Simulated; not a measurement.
# H8Na2Ga2, a composed functional: a self-consistent calculation at fixed positions

Program: an electronic-structure code (development build), plane waves with its own PAW datasets. The cell is strained, with displaced atoms. It was generated, and needn't be a real material.

## Input

Lengths are in Å, energies in eV and positions fractional. Keys for the starting density, mixing and convergence are left out.

```yaml
crystal:
  lattice:
    - [3.354216, 3.16947, 0.107877]
    - [3.42308, -3.244375, 0.041853]
    - [-0.150193, -0.072038, -7.078225]
  atoms:
    - { symbol: H, position: [0.207219, 0.206526, 0.751961] }
    - { symbol: H, position: [0.803691, 0.813639, 0.26521] }
    - { symbol: H, position: [0.208947, 0.177266, 0.25949] }
    - { symbol: H, position: [0.823242, 0.831302, 0.744604] }
    - { symbol: H, position: [0.693663, 0.287812, 0.582431] }
    - { symbol: H, position: [0.284656, 0.690179, 0.066272] }
    - { symbol: H, position: [0.310833, 0.677706, 0.417751] }
    - { symbol: H, position: [0.692021, 0.285573, 0.923899] }
    - { symbol: Na, position: [0.357796, 0.647017, 0.767876] }
    - { symbol: Na, position: [0.666574, 0.361805, 0.244449] }
    - { symbol: Ga, position: [0.835673, 0.158721, 0.759878] }
    - { symbol: Ga, position: [0.158877, 0.837333, 0.232914] }
kpoints:
  mp_grid: { grid: [4, 4, 3], shift: [0.5, 0.0, 0.0] }
magnetization:
  spin_polarized: false
scf:
  occupations: { method: gaussian, width: 0.1507 }
  lower_state_search: "off"
hamiltonian:
  pseudopotentials: { kind: paw }
  xc: { exchange: r2scan, correlation: pbe }
basis:
  ecutwfc: 500
```

## Result

- Free energy: -10686.6464 eV per cell, -890.5539 eV per atom (its zero depends on the PAW datasets)
- Energy extrapolated to zero smearing: -10686.6464 eV per cell
- Valence electrons: 52
- k-points at the start of the run: 24
- Spin: not polarised

Electrons near each atom are the smooth valence density's integral over a sphere (radii in Å: H 0.66, Na 1.40, Ga 1.40). The spheres may overlap, only waves up to 11 Å⁻¹ are summed, and the values aren't ionic charges.

| Atom | Electrons |
|---|---|
| H 1 | 0.65 |
| H 2 | 0.67 |
| H 3 | 0.68 |
| H 4 | 0.71 |
| H 5 | 0.73 |
| H 6 | 0.75 |
| H 7 | 0.68 |
| H 8 | 0.76 |
| Na 9 | 8.20 |
| Na 10 | 8.20 |
| Ga 11 | 12.68 |
| Ga 12 | 12.52 |

Long-wave Fourier components of the smooth valence density, as the integral over the cell of the density times exp(-iG·r), in electrons:

| h k l | d, Å | Re | Im |
|---|---|---|---|
| 0 0 1 | 7.072 | 3.07 | 0.07 |
| 0 1 0 | 4.709 | 2.40 | 0.22 |
| 1 0 0 | 4.604 | 2.91 | 0.72 |
| 0 1 -1 | 3.946 | -7.43 | 0.19 |
| 1 0 -1 | 3.940 | 7.30 | 0.18 |
| 0 1 1 | 3.893 | 7.87 | 1.46 |
| 1 0 1 | 3.782 | -6.46 | -1.99 |
| 0 0 2 | 3.536 | -34.6 | 0.50 |
| 1 1 0 | 3.386 | 33.8 | -0.21 |
| 1 -1 0 | 3.206 | -11.5 | 0.24 |
| 1 1 -1 | 3.107 | 4.02 | -0.18 |
| 1 1 1 | 3.003 | 1.30 | 0.21 |
| 1 -1 -1 | 2.943 | 26.8 | -0.43 |
| 1 -1 1 | 2.897 | -28.9 | 0.50 |

This state isn't known to be the ground state.
